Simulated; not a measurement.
# ZrF6Cs2, a composed functional: a self-consistent calculation at fixed positions

Program: an electronic-structure code (development build), plane waves with its own PAW datasets. The cell is a slab in vacuum. It was generated, and needn't be a real material.

## Input

Lengths are in Å, energies in eV and positions fractional. Keys for the starting density, mixing and convergence are left out.

```yaml
crystal:
  lattice:
    - [5.009774, 0.0, 0.0]
    - [0.122026, -6.170468, 0.0]
    - [0.0, 0.0, 20.85152106]
  atoms:
    - { symbol: Zr, position: [0.045965, 0.251309, 0.4888315] }
    - { symbol: F, position: [0.261738, 0.005902, 0.53332496] }
    - { symbol: F, position: [0.262142, 0.518529, 0.53504543] }
    - { symbol: F, position: [0.227509, 0.261216, 0.40967646] }
    - { symbol: F, position: [0.811201, 0.488782, 0.45148104] }
    - { symbol: F, position: [0.909925, 0.279633, 0.56681891] }
    - { symbol: F, position: [0.854689, 0.032836, 0.45679465] }
    - { symbol: Cs, position: [0.758659, 0.779356, 0.59235588] }
    - { symbol: Cs, position: [0.325879, 0.765408, 0.40764412] }
kpoints:
  mp_grid: { grid: [4, 3, 1], shift: [0.0, 0.0, 0.0] }
magnetization:
  spin_polarized: false
scf:
  occupations: { method: fermi_dirac, width: 0.0179 }
  lower_state_search: "off"
hamiltonian:
  pseudopotentials: { kind: paw }
  xc: { exchange: r2scan, correlation: pbesol }
efield:
  axis: 3
  dipole_correction: true
basis:
  ecutwfc: 500
```

## Result

- Free energy: -20474.9947 eV per cell, -2274.9994 eV per atom (its zero depends on the PAW datasets)
- Energy extrapolated to zero smearing: -20474.9947 eV per cell
- Valence electrons: 72
- k-points at the start of the run: 7
- Spin: not polarised

Electrons near each atom are the smooth valence density's integral over a sphere (radii in Å: Zr 1.40, F 0.96, Cs 1.40). The spheres may overlap, only waves up to 11 Å⁻¹ are summed, and the values aren't ionic charges.

| Atom | Electrons |
|---|---|
| Zr 1 | 11.41 |
| F 2 | 6.77 |
| F 3 | 6.74 |
| F 4 | 6.83 |
| F 5 | 6.78 |
| F 6 | 6.90 |
| F 7 | 6.88 |
| Cs 8 | 6.68 |
| Cs 9 | 6.69 |

Long-wave Fourier components of the smooth valence density, as its integral over the cell times exp(-iG·r), in electrons:

| h k l | d, Å | Re | Im |
|---|---|---|---|
| 0 0 1 | 20.852 | -65.8 | -2.74 |
| 0 0 2 | 10.426 | 49.4 | 4.43 |
| 0 0 3 | 6.950 | -28.4 | -4.43 |
| 0 1 0 | 6.170 | -0.19 | -11.2 |
| 0 1 1 | 5.917 | -1.95 | 11.8 |
| 0 1 -1 | 5.917 | 2.41 | 11.3 |
| 0 1 2 | 5.310 | 3.27 | -12.5 |
| 0 1 -2 | 5.310 | -3.82 | -11.8 |
| 0 0 4 | 5.213 | 9.22 | 2.85 |
| 1 0 0 | 5.009 | 17.9 | -6.79 |
| 1 0 1 | 4.870 | -22.1 | 7.04 |
| 1 0 -1 | 4.870 | -12.3 | 5.51 |
| 0 1 3 | 4.614 | -3.53 | 11.8 |
| 0 1 -3 | 4.614 | 3.78 | 11.4 |

This state isn't known to be the ground state.
